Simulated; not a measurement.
# KCd4P3, PBE with spin-orbit coupling: a self-consistent calculation at fixed positions

Program: an electronic-structure code (development build), plane waves with its own PAW datasets. The cell is strained, with displaced atoms. It was generated, and needn't be a real material.

## Input

Lengths are in Å, energies in eV and positions fractional. Keys for the starting density, mixing and convergence are left out.

```yaml
crystal:
  lattice:
    - [4.418926, 0.000875, 0.000241]
    - [-2.208705, 3.827641, 0.000229]
    - [-2.208559, 1.276682, 11.967638]
  atoms:
    - { symbol: K, position: [0.539866, 0.553991, 0.496142] }
    - { symbol: Cd, position: [0.136174, 0.938276, 0.271385] }
    - { symbol: Cd, position: [0.886801, 0.046255, 0.724846] }
    - { symbol: Cd, position: [0.310747, 0.677913, 0.921716] }
    - { symbol: Cd, position: [0.745715, 0.312436, 0.101966] }
    - { symbol: P, position: [0.184388, 0.739793, 0.673763] }
    - { symbol: P, position: [0.725392, 0.176754, 0.326636] }
    - { symbol: P, position: [0.02088, 0.005927, 0.997574] }
kpoints:
  mp_grid: { grid: [5, 5, 2], shift: [0.5, 0.5, 0.5] }
magnetization:
  noncollinear: true
  spin_orbit: true
scf:
  occupations: { method: fermi_dirac }
hamiltonian:
  pseudopotentials: { kind: paw_fr }
  xc: pbe
basis:
  ecutwfc: 420
```

## Result

- Free energy: -36834.2816 eV per cell, -4604.2852 eV per atom (its zero depends on the PAW datasets)
- Energy extrapolated to zero smearing: -36834.2716 eV per cell
- Valence electrons: 104
- k-points at the start of the run: 25
- Spin: spinor wavefunctions, with every site's spin moment under 0.01 μB

Electrons near each atom are the smooth valence density's integral over a sphere (radii in Å: K 1.40, Cd 1.40, P 1.39). The spheres may overlap, only waves up to 11 Å⁻¹ are summed, and the values aren't ionic charges.

| Atom | Electrons |
|---|---|
| K 1 | 7.87 |
| Cd 2 | 18.82 |
| Cd 3 | 18.73 |
| Cd 4 | 18.66 |
| Cd 5 | 18.65 |
| P 6 | 4.38 |
| P 7 | 4.52 |
| P 8 | 4.37 |

Long-wave Fourier components of the smooth valence density, as its integral over the cell times exp(-iG·r), in electrons:

| h k l | d, Å | Re | Im |
|---|---|---|---|
| 0 0 1 | 11.968 | 18.8 | -2.60 |
| 0 0 2 | 5.984 | -12.4 | -2.57 |
| 0 0 3 | 3.989 | 11.9 | 1.00 |
| 0 1 0 | 3.806 | 14.4 | 3.23 |
| 1 0 0 | 3.806 | 13.0 | 0.91 |
| 1 -1 -1 | 3.805 | 11.5 | -2.52 |
| 0 1 1 | 3.744 | -16.2 | -1.78 |
| 1 0 -1 | 3.744 | 0.50 | -2.79 |
| 1 -1 0 | 3.743 | -7.49 | 3.67 |
| 1 0 1 | 3.521 | -1.63 | -1.63 |
| 0 1 -1 | 3.521 | 1.89 | -1.25 |
| 1 -1 -2 | 3.520 | -2.10 | 2.58 |
| 0 1 2 | 3.378 | -57.5 | 3.70 |
| 1 0 -2 | 3.378 | -53.3 | 5.44 |

This state isn't known to be the ground state.
